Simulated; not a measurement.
# S4Rb4Ca2, BLYP: a self-consistent calculation at fixed positions

Program: an electronic-structure code (development build), plane waves with its own PAW datasets. The cell is a known structure type with other elements put in, at an estimated volume. It was generated, and needn't be a real material.

## Input

Lengths are in Å, energies in eV and positions fractional. Keys for the starting density, mixing and convergence are left out.

```yaml
crystal:
  lattice:
    - [0.0, 0.0, 6.479815]
    - [7.328007, 0.0, 0.0]
    - [3.664003, 6.762889, -3.239908]
  atoms:
    - { symbol: S, position: [0.8996, 0.2877, 0.7992] }
    - { symbol: S, position: [0.1004, 0.7123, 0.2008] }
    - { symbol: S, position: [0.6004, 0.0869, 0.2008] }
    - { symbol: S, position: [0.3996, 0.9131, 0.7992] }
    - { symbol: Rb, position: [0.14885, 0.19605, 0.2977] }
    - { symbol: Rb, position: [0.85115, 0.80395, 0.7023] }
    - { symbol: Rb, position: [0.35115, 0.49375, 0.7023] }
    - { symbol: Rb, position: [0.64885, 0.50625, 0.2977] }
    - { symbol: Ca, position: [0.25, 0.0, 0.0] }
    - { symbol: Ca, position: [0.75, 0.0, 0.0] }
kpoints:
  mp_grid: { grid: [3, 3, 3], shift: [0.0, 0.0, 0.0] }
magnetization:
  spin_polarized: false
scf:
  occupations: { method: fermi_dirac }
  lower_state_search: "off"
hamiltonian:
  pseudopotentials: { kind: paw }
  xc: blyp
basis:
  ecutwfc: 420
```

## Result

- Free energy: -20404.4695 eV per cell, -2040.4469 eV per atom (its zero depends on the PAW datasets)
- Energy extrapolated to zero smearing: -20404.4695 eV per cell
- Valence electrons: 80
- k-points at the start of the run: 8
- Spin: not polarised

Electrons near each atom are the smooth valence density's integral over a sphere (radii in Å: S 1.32, Rb 1.40, Ca 1.40). The spheres may overlap, only waves up to 11 Å⁻¹ are summed, and the values aren't ionic charges.

| Atom | Electrons |
|---|---|
| S 1 | 5.41 |
| S 2 | 5.41 |
| S 3 | 5.41 |
| S 4 | 5.41 |
| Rb 5 | 7.45 |
| Rb 6 | 7.45 |
| Rb 7 | 7.45 |
| Rb 8 | 7.45 |
| Ca 9 | 8.84 |
| Ca 10 | 8.84 |

Long-wave Fourier components of the smooth valence density, as its integral over the cell times exp(-iG·r), in electrons:

| h k l | d, Å | Re | Im |
|---|---|---|---|
| 0 0 1 | 6.763 | 15.0 | 0.00 |
| 0 1 0 | 6.443 | 13.8 | 0.00 |
| 0 1 1 | 6.443 | 13.8 | 0.00 |
| 1 1 1 | 3.943 | -3.38 | 0.00 |
| 1 1 -1 | 3.943 | 3.38 | 0.00 |
| 1 -1 0 | 3.943 | 3.38 | 0.00 |
| 1 -1 -2 | 3.943 | -3.38 | 0.00 |
| 0 1 2 | 3.840 | 23.0 | 0.00 |
| 0 1 -1 | 3.840 | 23.0 | 0.00 |
| 0 2 1 | 3.664 | -4.95 | 0.00 |
| 0 0 2 | 3.381 | -14.1 | 0.00 |
| 2 0 -1 | 3.240 | 18.8 | 0.00 |
| 0 2 0 | 3.222 | 11.4 | 0.00 |
| 0 2 2 | 3.222 | 11.4 | 0.00 |

This state isn't known to be the ground state.
